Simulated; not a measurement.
# S8Lu4Cd2Se, PBE: a self-consistent calculation at fixed positions

Program: an electronic-structure code (development build), plane waves with its own PAW datasets. The cell is a crystal's, with a point defect. It was generated, and needn't be a real material.

## Input

Lengths are in Å, energies in eV and positions fractional. Keys for the starting density, mixing and convergence are left out.

```yaml
crystal:
  lattice:
    - [0.001942, 5.628908, 5.634407]
    - [5.607748, -0.022073, 5.658422]
    - [5.611413, 5.656588, -0.025738]
  atoms:
    - { symbol: S, position: [0.377749, 0.372866, 0.379222] }
    - { symbol: S, position: [0.379007, 0.871268, 0.877769] }
    - { symbol: S, position: [0.383167, 0.375515, 0.866142] }
    - { symbol: S, position: [0.867706, 0.383222, 0.876482] }
    - { symbol: S, position: [0.861292, 0.377977, 0.380388] }
    - { symbol: S, position: [0.868036, 0.868603, 0.876864] }
    - { symbol: S, position: [0.372366, 0.868066, 0.3789] }
    - { symbol: S, position: [0.872719, 0.87111, 0.383528] }
    - { symbol: Lu, position: [0.623873, 0.625873, 0.624683] }
    - { symbol: Lu, position: [0.122391, 0.626253, 0.625217] }
    - { symbol: Lu, position: [0.628419, 0.622632, 0.124864] }
    - { symbol: Lu, position: [0.623133, 0.122801, 0.628665] }
    - { symbol: Cd, position: [0.995877, 0.002948, 0.999387] }
    - { symbol: Cd, position: [0.257011, 0.249957, 0.24689] }
    - { symbol: Se, position: [0.086945, 0.657735, 0.264963] }
kpoints:
  mp_grid: { grid: [3, 3, 3], shift: [0.0, 0.0, 0.0] }
magnetization:
  spin_polarized: false
scf:
  occupations: { method: fermi_dirac }
  lower_state_search: "off"
hamiltonian:
  pseudopotentials: { kind: paw }
  xc: pbe
basis:
  ecutwfc: 420
```

## Result

- Free energy: -88141.3460 eV per cell, -5876.0897 eV per atom (its zero depends on the PAW datasets)
- Energy extrapolated to zero smearing: -88141.3290 eV per cell
- Valence electrons: 204
- k-points at the start of the run: 14
- Spin: not polarised

Electrons near each atom are the smooth valence density's integral over a sphere (radii in Å: S 1.32, Lu 1.40, Cd 1.40, Se 1.40). The spheres may overlap, only waves up to 11 Å⁻¹ are summed, and the values aren't ionic charges.

| Atom | Electrons |
|---|---|
| S 1 | 5.47 |
| S 2 | 5.39 |
| S 3 | 5.37 |
| S 4 | 5.38 |
| S 5 | 5.38 |
| S 6 | 5.39 |
| S 7 | 5.37 |
| S 8 | 5.89 |
| Lu 9 | 22.73 |
| Lu 10 | 22.76 |
| Lu 11 | 22.73 |
| Lu 12 | 22.73 |
| Cd 13 | 18.88 |
| Cd 14 | 18.80 |
| Se 15 | 15.66 |

Long-wave Fourier components of the smooth valence density, as its integral over the cell times exp(-iG·r), in electrons:

| h k l | d, Å | Re | Im |
|---|---|---|---|
| 0 0 1 | 6.535 | -15.0 | 0.41 |
| 0 1 0 | 6.529 | -22.3 | 26.5 |
| 1 1 1 | 6.495 | 0.28 | -15.3 |
| 1 0 0 | 6.492 | -2.91 | 7.92 |
| 1 1 0 | 5.659 | -1.04 | 14.9 |
| 1 0 1 | 5.654 | -8.54 | -10.3 |
| 0 1 1 | 5.609 | 12.1 | 6.12 |
| 0 1 -1 | 4.017 | 21.5 | -9.39 |
| 1 0 -1 | 3.984 | 36.7 | 11.9 |
| 1 1 2 | 3.984 | 29.2 | -12.7 |
| 1 2 1 | 3.983 | 24.9 | 10.0 |
| 2 1 1 | 3.982 | 41.4 | -9.02 |
| 1 -1 0 | 3.980 | 19.5 | -7.20 |
| 1 1 -1 | 3.418 | 28.5 | -41.0 |

This state isn't known to be the ground state.
